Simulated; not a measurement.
# SbBaAg2Se4, r2SCAN: a self-consistent calculation at fixed positions

Program: an electronic-structure code (development build), plane waves with its own PAW datasets. The cell is a known structure type with other elements put in, at an estimated volume. It was generated, and needn't be a real material.

## Input

Lengths are in Å, energies in eV and positions fractional. Keys for the starting density, mixing and convergence are left out.

```yaml
crystal:
  lattice:
    - [-3.643041, 3.748853, 4.25985]
    - [3.643041, -3.748853, 4.25985]
    - [3.643041, 3.748853, -4.25985]
  atoms:
    - { symbol: Sb, position: [0.5, 0.5, 0.0] }
    - { symbol: Ba, position: [0.0, 0.0, 0.0] }
    - { symbol: Ag, position: [0.7092, 0.2092, 0.5] }
    - { symbol: Ag, position: [0.2908, 0.7908, 0.5] }
    - { symbol: Se, position: [0.85125, 0.85325, 0.384] }
    - { symbol: Se, position: [0.46925, 0.46725, 0.616] }
    - { symbol: Se, position: [0.14875, 0.53275, 0.002] }
    - { symbol: Se, position: [0.53075, 0.14675, 0.998] }
kpoints:
  mp_grid: { grid: [3, 3, 4], shift: [0.0, 0.0, 0.0] }
magnetization:
  spin_polarized: false
scf:
  occupations: { method: fermi_dirac }
  lower_state_search: "off"
hamiltonian:
  pseudopotentials: { kind: paw }
  xc: r2scan
basis:
  ecutwfc: 500
```

## Result

- Free energy: -49588.5921 eV per cell, -6198.5740 eV per atom (its zero depends on the PAW datasets)
- Energy extrapolated to zero smearing: -49588.5330 eV per cell
- Valence electrons: 127
- k-points at the start of the run: 19
- Spin: not polarised

Electrons near each atom are the smooth valence density's integral over a sphere (radii in Å: Sb 1.40, Ba 1.40, Ag 1.40, Se 1.40). The spheres may overlap, only waves up to 11 Å⁻¹ are summed, and the values aren't ionic charges.

| Atom | Electrons |
|---|---|
| Sb 1 | 13.35 |
| Ba 2 | 7.26 |
| Ag 3 | 17.91 |
| Ag 4 | 17.91 |
| Se 5 | 15.12 |
| Se 6 | 15.12 |
| Se 7 | 15.12 |
| Se 8 | 15.12 |

Long-wave Fourier components of the smooth valence density, as its integral over the cell times exp(-iG·r), in electrons:

| h k l | d, Å | Re | Im |
|---|---|---|---|
| 0 1 -1 | 5.628 | -25.0 | 0.00 |
| 1 0 0 | 5.628 | -25.0 | 0.00 |
| 0 1 0 | 5.537 | -7.68 | 0.00 |
| 1 0 -1 | 5.537 | -7.69 | 0.00 |
| 1 -1 0 | 5.225 | -7.12 | 0.00 |
| 0 0 1 | 5.225 | -7.12 | 0.00 |
| 1 1 -1 | 4.260 | -32.5 | 0.00 |
| 1 -1 1 | 3.749 | 7.44 | 0.00 |
| 1 -1 -1 | 3.643 | 6.35 | 0.00 |
| 0 2 -1 | 3.302 | 34.3 | -36.5 |
| 1 1 0 | 3.302 | 34.3 | 36.5 |
| 2 0 -1 | 3.302 | 34.3 | -36.5 |
| 1 1 -2 | 3.302 | 34.3 | 36.5 |
| 0 1 -2 | 3.104 | 7.33 | -23.9 |

This state isn't known to be the ground state.
